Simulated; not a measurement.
# TeCe, PBE: a self-consistent calculation at fixed positions

Program: an electronic-structure code (development build), plane waves with its own PAW datasets. The cell is a known structure type with other elements put in, then strained and with its atoms displaced. It was generated, and needn't be a real material.

## Input

Lengths are in Å, energies in eV and positions fractional. Keys for the starting density, mixing and convergence are left out.

```yaml
crystal:
  lattice:
    - [0.032951, 3.297969, 3.341399]
    - [3.340866, 0.020492, 3.353858]
    - [3.362343, 3.331906, -0.000986]
  atoms:
    - { symbol: Te, position: [0.552469, 0.410024, 0.511912] }
    - { symbol: Ce, position: [0.019279, 0.96822, 0.043544] }
kpoints:
  mp_grid: { grid: [5, 5, 5], shift: [0.5, 0.5, 0.5] }
magnetization:
  spin_polarized: false
scf:
  occupations: { method: fermi_dirac }
  lower_state_search: "off"
hamiltonian:
  pseudopotentials: { kind: paw }
  xc: pbe
basis:
  ecutwfc: 420
```

## Result

- Free energy: -13558.0230 eV per cell, -6779.0115 eV per atom (its zero depends on the PAW datasets)
- Energy extrapolated to zero smearing: -13557.8578 eV per cell
- Valence electrons: 28
- k-points at the start of the run: 63
- Spin: not polarised

Electrons near each atom are the smooth valence density's integral over a sphere (radii in Å: Te 1.40, Ce 1.40). The spheres may overlap, only waves up to 11 Å⁻¹ are summed, and the values aren't ionic charges.

| Atom | Electrons |
|---|---|
| Te 1 | 14.19 |
| Ce 2 | 9.28 |

Long-wave Fourier components of the smooth valence density, as its integral over the cell times exp(-iG·r), in electrons:

| h k l | d, Å | Re | Im |
|---|---|---|---|
| 0 0 1 | 3.866 | -5.15 | -0.91 |
| 1 1 1 | 3.864 | -4.91 | -3.10 |
| 0 1 0 | 3.833 | -3.29 | -4.83 |
| 1 0 0 | 3.813 | -4.37 | 2.90 |
| 1 1 0 | 3.348 | 15.4 | 2.82 |
| 0 1 1 | 3.335 | 14.4 | 4.41 |
| 1 0 1 | 3.304 | 14.2 | -6.04 |
| 1 2 1 | 2.367 | 8.34 | 4.91 |
| 1 1 2 | 2.367 | 9.85 | -0.64 |
| 1 0 -1 | 2.359 | 9.86 | -1.43 |
| 0 1 -1 | 2.357 | 8.39 | 5.66 |
| 2 1 1 | 2.347 | 9.84 | -2.09 |
| 1 -1 0 | 2.328 | 7.09 | -6.49 |
| 1 2 2 | 2.020 | -3.12 | -4.07 |

This state isn't known to be the ground state.
